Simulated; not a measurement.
# F6CoSn, a composed functional: a self-consistent calculation at fixed positions

Program: an electronic-structure code (development build), plane waves with its own PAW datasets. The cell is disordered. It was generated, and needn't be a real material.

## Input

Lengths are in Å, energies in eV and positions fractional. Keys for the starting density, mixing and convergence are left out.

```yaml
crystal:
  lattice:
    - [4.625552, 0.190751, -0.427916]
    - [-0.192528, 4.775859, 0.086103]
    - [0.309392, 0.016842, 4.995654]
  atoms:
    - { symbol: F, position: [0.392296, 0.888553, 0.109735] }
    - { symbol: F, position: [0.170225, 0.116238, 0.802406] }
    - { symbol: F, position: [0.907913, 0.888231, 0.03337] }
    - { symbol: F, position: [0.660138, 0.270654, 0.466775] }
    - { symbol: F, position: [0.397605, 0.945458, 0.509987] }
    - { symbol: F, position: [0.965558, 0.980777, 0.422896] }
    - { symbol: Co, position: [0.156344, 0.481519, 0.40666] }
    - { symbol: Sn, position: [0.629577, 0.410671, 0.962202] }
kpoints:
  mp_grid: { grid: [4, 4, 4], shift: [0.0, 0.0, 0.5] }
magnetization:
  spin_polarized: false
scf:
  occupations: { method: fermi_dirac, width: 0.0255 }
  lower_state_search: "off"
hamiltonian:
  pseudopotentials: { kind: paw }
  xc: { exchange: pbe, correlation: pbe }
basis:
  ecutwfc: 420
```

## Result

- Free energy: -15984.4228 eV per cell, -1998.0528 eV per atom (its zero depends on the PAW datasets)
- Energy extrapolated to zero smearing: -15984.3993 eV per cell
- Valence electrons: 73
- k-points at the start of the run: 32
- Spin: not polarised

Electrons near each atom are the smooth valence density's integral over a sphere (radii in Å: F 0.96, Co 1.39, Sn 1.40). The spheres may overlap, only waves up to 11 Å⁻¹ are summed, and the values aren't ionic charges.

| Atom | Electrons |
|---|---|
| F 1 | 6.52 |
| F 2 | 6.49 |
| F 3 | 6.51 |
| F 4 | 6.56 |
| F 5 | 6.47 |
| F 6 | 6.48 |
| Co 7 | 15.59 |
| Sn 8 | 11.75 |

Long-wave Fourier components of the smooth valence density, as the integral over the cell of the density times exp(-iG·r), in electrons:

| h k l | d, Å | Re | Im |
|---|---|---|---|
| 0 0 1 | 5.002 | -6.74 | -8.92 |
| 0 1 0 | 4.780 | 2.43 | -6.72 |
| 1 0 0 | 4.647 | 1.94 | -7.51 |
| 0 1 1 | 3.489 | 9.10 | 8.73 |
| 1 0 -1 | 3.457 | -4.58 | 14.9 |
| 0 1 -1 | 3.424 | -3.02 | 1.36 |
| 1 0 1 | 3.354 | -9.78 | 8.27 |
| 1 -1 0 | 3.332 | -3.00 | -4.10 |
| 1 1 0 | 3.332 | 6.57 | 1.65 |
| 1 -1 -1 | 2.819 | 4.03 | -21.3 |
| 1 1 -1 | 2.784 | -1.79 | -11.3 |
| 1 1 1 | 2.762 | 17.2 | -7.67 |
| 1 -1 1 | 2.730 | 21.4 | -4.46 |
| 0 0 2 | 2.501 | 23.9 | 15.0 |

This state isn't known to be the ground state. Spin polarisation was switched off, and a magnetic state may lie much lower.
